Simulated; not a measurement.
# Au4In6Rb, PBE with spin-orbit coupling: a self-consistent calculation at fixed positions

Program: an electronic-structure code (development build), plane waves with its own PAW datasets. The cell matches entry 4339090 of the Crystallography Open Database, at 1.024 times its volume per atom.

## Input

Lengths are in Å, energies in eV and positions fractional. Keys for the starting density, mixing and convergence are left out.

```yaml
crystal:
  lattice:
    - [8.144151, 0.0, 0.0]
    - [-4.072076, 7.053046, 0.0]
    - [0.0, 0.0, 4.521986]
  atoms:
    - { symbol: Au, position: [0.3333, 0.6667, 0.0] }
    - { symbol: Au, position: [0.79309, 0.20691, 0.5] }
    - { symbol: Au, position: [0.41382, 0.20691, 0.5] }
    - { symbol: Au, position: [0.79309, 0.58618, 0.5] }
    - { symbol: In, position: [0.1965, 0.8035, 0.5] }
    - { symbol: In, position: [0.607, 0.8035, 0.5] }
    - { symbol: In, position: [0.1965, 0.393, 0.5] }
    - { symbol: In, position: [0.53468, 0.46532, 0.0] }
    - { symbol: In, position: [0.93064, 0.46532, 0.0] }
    - { symbol: In, position: [0.53468, 0.06936, 0.0] }
    - { symbol: Rb, position: [0.0, 0.0, 0.0] }
kpoints:
  mp_grid: { grid: [3, 3, 4], shift: [0.0, 0.0, 0.5] }
magnetization:
  noncollinear: true
  spin_orbit: true
scf:
  occupations: { method: fermi_dirac }
hamiltonian:
  pseudopotentials: { kind: paw_fr }
  xc: pbe
basis:
  ecutwfc: 420
```

## Result

- Free energy: -89616.6539 eV per cell, -8146.9685 eV per atom (its zero depends on the PAW datasets)
- Energy extrapolated to zero smearing: -89616.5920 eV per cell
- Valence electrons: 163
- k-points at the start of the run: 8
- Spin: spinor wavefunctions, with every site's spin moment under 0.01 μB

Electrons near each atom are the smooth valence density's integral over a sphere (radii in Å: Au 1.40, In 1.40, Rb 1.40). The spheres may overlap, only waves up to 11 Å⁻¹ are summed, and the values aren't ionic charges.

| Atom | Electrons |
|---|---|
| Au 1 | 17.90 |
| Au 2 | 17.85 |
| Au 3 | 17.85 |
| Au 4 | 17.85 |
| In 5 | 11.43 |
| In 6 | 11.43 |
| In 7 | 11.43 |
| In 8 | 11.45 |
| In 9 | 11.45 |
| In 10 | 11.45 |
| Rb 11 | 7.50 |

Long-wave Fourier components of the smooth valence density, as its integral over the cell times exp(-iG·r), in electrons:

| h k l | d, Å | Re | Im |
|---|---|---|---|
| 1 0 0 | 7.053 | -20.1 | 4.71 |
| 0 1 0 | 7.053 | -20.1 | -4.71 |
| 1 -1 0 | 7.053 | -20.1 | -4.72 |
| 0 0 1 | 4.522 | -24.4 | 0.00 |
| 1 1 0 | 4.072 | 1.55 | 0.00 |
| 2 -1 0 | 4.072 | 1.55 | 0.01 |
| 1 -2 0 | 4.072 | 1.55 | 0.01 |
| 0 1 1 | 3.807 | -5.52 | 12.6 |
| 0 1 -1 | 3.807 | -5.52 | 12.6 |
| 1 0 1 | 3.807 | -5.52 | -12.6 |
| 1 0 -1 | 3.807 | -5.52 | -12.6 |
| 1 -1 1 | 3.807 | -5.52 | 12.6 |
| 1 -1 -1 | 3.807 | -5.52 | 12.6 |
| 2 0 0 | 3.526 | -8.67 | 17.3 |

This state isn't known to be the ground state.
